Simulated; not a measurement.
# Cl8Pa2, r2SCAN: a self-consistent calculation at fixed positions

Program: an electronic-structure code (development build), plane waves with its own PAW datasets. The cell is strained, with displaced atoms. It was generated, and needn't be a real material.

## Input

Lengths are in Å, energies in eV and positions fractional. Keys for the starting density, mixing and convergence are left out.

```yaml
crystal:
  lattice:
    - [-4.18667, 4.131477, 3.678087]
    - [4.20415, -4.176387, 3.747949]
    - [4.180041, 4.169758, -3.728376]
  atoms:
    - { symbol: Cl, position: [0.386048, 0.832779, 0.568291] }
    - { symbol: Cl, position: [0.823514, 0.735412, 0.465648] }
    - { symbol: Cl, position: [0.710915, 0.757583, 0.866067] }
    - { symbol: Cl, position: [0.814971, 0.334059, 0.060077] }
    - { symbol: Cl, position: [0.678595, 0.215518, 0.463771] }
    - { symbol: Cl, position: [0.210027, 0.639863, 0.928354] }
    - { symbol: Cl, position: [0.225322, 0.161757, 0.047367] }
    - { symbol: Cl, position: [0.189252, 0.251494, 0.54941] }
    - { symbol: Pa, position: [0.149932, 0.884853, 0.254631] }
    - { symbol: Pa, position: [0.866939, 0.123211, 0.727841] }
kpoints:
  mp_grid: { grid: [3, 3, 3], shift: [0.0, 0.0, 0.5] }
magnetization:
  spin_polarized: false
scf:
  occupations: { method: fermi_dirac }
  lower_state_search: "off"
hamiltonian:
  pseudopotentials: { kind: paw }
  xc: r2scan
total_charge: 1
basis:
  ecutwfc: 500
```

## Result

- Free energy: -36010.4438 eV per cell, -3601.0444 eV per atom (its zero depends on the PAW datasets)
- Energy extrapolated to zero smearing: -36010.2877 eV per cell
- Valence electrons: 81
- k-points at the start of the run: 14
- Spin: not polarised

Electrons near each atom are the smooth valence density's integral over a sphere (radii in Å: Cl 1.28, Pa 1.40). The spheres may overlap, only waves up to 11 Å⁻¹ are summed, and the values aren't ionic charges.

| Atom | Electrons |
|---|---|
| Cl 1 | 6.31 |
| Cl 2 | 6.22 |
| Cl 3 | 6.19 |
| Cl 4 | 6.22 |
| Cl 5 | 6.36 |
| Cl 6 | 6.21 |
| Cl 7 | 6.27 |
| Cl 8 | 6.25 |
| Pa 9 | 9.46 |
| Pa 10 | 9.63 |

Long-wave Fourier components of the smooth valence density, as its integral over the cell times exp(-iG·r), in electrons:

| h k l | d, Å | Re | Im |
|---|---|---|---|
| 1 -1 0 | 5.903 | -2.08 | 1.05 |
| 0 0 1 | 5.894 | -3.54 | 4.70 |
| 0 1 0 | 5.572 | 13.5 | -0.59 |
| 0 1 -1 | 5.568 | -9.66 | 0.56 |
| 1 0 -1 | 5.546 | 14.1 | -2.11 |
| 1 0 0 | 5.501 | 12.4 | 0.32 |
| 1 -1 -1 | 4.192 | 18.2 | -1.99 |
| 1 -1 1 | 4.150 | -19.2 | 2.10 |
| 1 1 -1 | 3.713 | 3.11 | 0.64 |
| 1 -2 0 | 3.356 | -2.01 | -2.60 |
| 1 -2 1 | 3.345 | 4.60 | -1.69 |
| 1 0 -2 | 3.342 | 1.35 | -0.16 |
| 0 1 1 | 3.338 | -4.48 | -0.33 |
| 0 1 -2 | 3.336 | 4.33 | -0.94 |

This state isn't known to be the ground state.
